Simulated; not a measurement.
# In10Ge6, r2SCAN: a self-consistent calculation at fixed positions

Program: an electronic-structure code (development build), plane waves with its own PAW datasets. The cell is a known structure type with other elements put in, at an estimated volume. It was generated, and needn't be a real material.

## Input

Lengths are in Å, energies in eV and positions fractional. Keys for the starting density, mixing and convergence are left out.

```yaml
crystal:
  lattice:
    - [4.246177, 7.354594, 0.0]
    - [-4.246177, 7.354594, 0.0]
    - [0.0, 0.0, 6.435073]
  atoms:
    - { symbol: In, position: [0.3333, 0.3334, 0.0] }
    - { symbol: In, position: [0.6666, 0.6667, 0.5] }
    - { symbol: In, position: [0.6667, 0.6666, 0.0] }
    - { symbol: In, position: [0.3334, 0.3333, 0.5] }
    - { symbol: Ge, position: [0.6047, 0.3953, 0.25] }
    - { symbol: Ge, position: [0.6047, 0.0, 0.75] }
    - { symbol: Ge, position: [0.0, 0.6047, 0.25] }
    - { symbol: Ge, position: [0.3953, 0.6047, 0.75] }
    - { symbol: Ge, position: [0.3953, 0.0, 0.25] }
    - { symbol: Ge, position: [0.0, 0.3953, 0.75] }
    - { symbol: In, position: [0.2415, 0.7585, 0.25] }
    - { symbol: In, position: [0.2415, 0.0, 0.75] }
    - { symbol: In, position: [0.0, 0.2415, 0.25] }
    - { symbol: In, position: [0.7585, 0.2415, 0.75] }
    - { symbol: In, position: [0.7585, 0.0, 0.25] }
    - { symbol: In, position: [0.0, 0.7585, 0.75] }
kpoints:
  mp_grid: { grid: [3, 3, 3], shift: [0.0, 0.0, 0.5] }
magnetization:
  spin_polarized: false
scf:
  occupations: { method: gaussian, width: 0.0408 }
  lower_state_search: "off"
hamiltonian:
  pseudopotentials: { kind: paw }
  xc: r2scan
basis:
  ecutwfc: 500
```

## Result

- Free energy: -81931.9381 eV per cell, -5120.7461 eV per atom (its zero depends on the PAW datasets)
- Energy extrapolated to zero smearing: -81931.9367 eV per cell
- Valence electrons: 214
- k-points at the start of the run: 10
- Spin: not polarised

Electrons near each atom are the smooth valence density's integral over a sphere (radii in Å: In 1.40, Ge 1.40). The spheres may overlap, only waves up to 11 Å⁻¹ are summed, and the values aren't ionic charges.

| Atom | Electrons |
|---|---|
| In 1 | 11.41 |
| In 2 | 11.41 |
| In 3 | 11.41 |
| In 4 | 11.41 |
| Ge 5 | 12.71 |
| Ge 6 | 12.71 |
| Ge 7 | 12.71 |
| Ge 8 | 12.71 |
| Ge 9 | 12.71 |
| Ge 10 | 12.71 |
| In 11 | 11.30 |
| In 12 | 11.30 |
| In 13 | 11.30 |
| In 14 | 11.30 |
| In 15 | 11.30 |
| In 16 | 11.30 |

Long-wave Fourier components of the smooth valence density, as its integral over the cell times exp(-iG·r), in electrons:

| h k l | d, Å | Re | Im |
|---|---|---|---|
| 0 1 0 | 7.355 | -12.7 | 0.00 |
| 1 0 0 | 7.355 | -12.7 | 0.00 |
| 1 1 0 | 7.355 | -12.7 | 0.00 |
| 1 -1 0 | 4.246 | -8.91 | 0.00 |
| 1 2 0 | 4.246 | -8.91 | 0.00 |
| 2 1 0 | 4.246 | -8.91 | 0.00 |
| 0 2 0 | 3.677 | -2.85 | 0.00 |
| 2 0 0 | 3.677 | -2.85 | 0.00 |
| 2 2 0 | 3.677 | -2.87 | 0.00 |
| 1 -1 1 | 3.544 | -13.7 | 0.00 |
| 1 -1 -1 | 3.544 | 13.7 | 0.00 |
| 1 2 1 | 3.544 | -13.7 | 0.00 |
| 1 2 -1 | 3.544 | 13.7 | 0.00 |
| 2 1 1 | 3.544 | 13.7 | 0.00 |

This state isn't known to be the ground state.
